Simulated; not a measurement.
# I2, PBE: a self-consistent calculation at fixed positions

Program: an electronic-structure code (development build), plane waves with its own PAW datasets. The cell is a known structure type with other elements put in, then strained and with its atoms displaced. It was generated, and needn't be a real material.

## Input

Lengths are in Å, energies in eV and positions fractional. Keys for the starting density, mixing and convergence are left out.

```yaml
crystal:
  lattice:
    - [2.151139, 3.682456, 0.005657]
    - [-2.16596, 3.691013, 0.004046]
    - [0.002552, 0.008876, 6.781979]
  atoms:
    - { symbol: I, position: [0.315099, 0.359068, 0.236375] }
    - { symbol: I, position: [0.665314, 0.62402, 0.756369] }
kpoints:
  mp_grid: { grid: [5, 5, 3], shift: [0.5, 0.0, 0.5] }
magnetization:
  spin_polarized: false
scf:
  occupations: { method: fermi_dirac }
  lower_state_search: "off"
hamiltonian:
  pseudopotentials: { kind: paw }
  xc: pbe
basis:
  ecutwfc: 420
```

## Result

- Free energy: -15024.4059 eV per cell, -7512.2030 eV per atom (its zero depends on the PAW datasets)
- Energy extrapolated to zero smearing: -15024.2884 eV per cell
- Valence electrons: 34
- k-points at the start of the run: 38
- Spin: not polarised

Electrons near each atom are the smooth valence density's integral over a sphere (radii in Å: I 1.40). The spheres may overlap, only waves up to 11 Å⁻¹ are summed, and the values aren't ionic charges.

| Atom | Electrons |
|---|---|
| I 1 | 14.85 |
| I 2 | 14.85 |

Long-wave Fourier components of the smooth valence density, as its integral over the cell times exp(-iG·r), in electrons:

| h k l | d, Å | Re | Im |
|---|---|---|---|
| 0 0 1 | 6.782 | 1.89 | 0.04 |
| 0 1 0 | 3.732 | -15.8 | -0.84 |
| 1 0 0 | 3.719 | -10.7 | -0.66 |
| 1 1 0 | 3.687 | -8.23 | -0.95 |
| 0 0 2 | 3.391 | -21.9 | -1.00 |
| 0 1 1 | 3.271 | -16.7 | -1.27 |
| 0 1 -1 | 3.269 | 14.9 | 0.45 |
| 1 0 1 | 3.264 | -19.6 | -1.66 |
| 1 0 -1 | 3.258 | 18.5 | 0.72 |
| 1 1 1 | 3.243 | 19.3 | 2.67 |
| 1 1 -1 | 3.236 | -20.3 | -1.87 |
| 0 1 2 | 2.510 | 9.69 | 0.96 |
| 0 1 -2 | 2.509 | 12.9 | 0.10 |
| 1 0 2 | 2.508 | 5.70 | 0.61 |

This state isn't known to be the ground state.
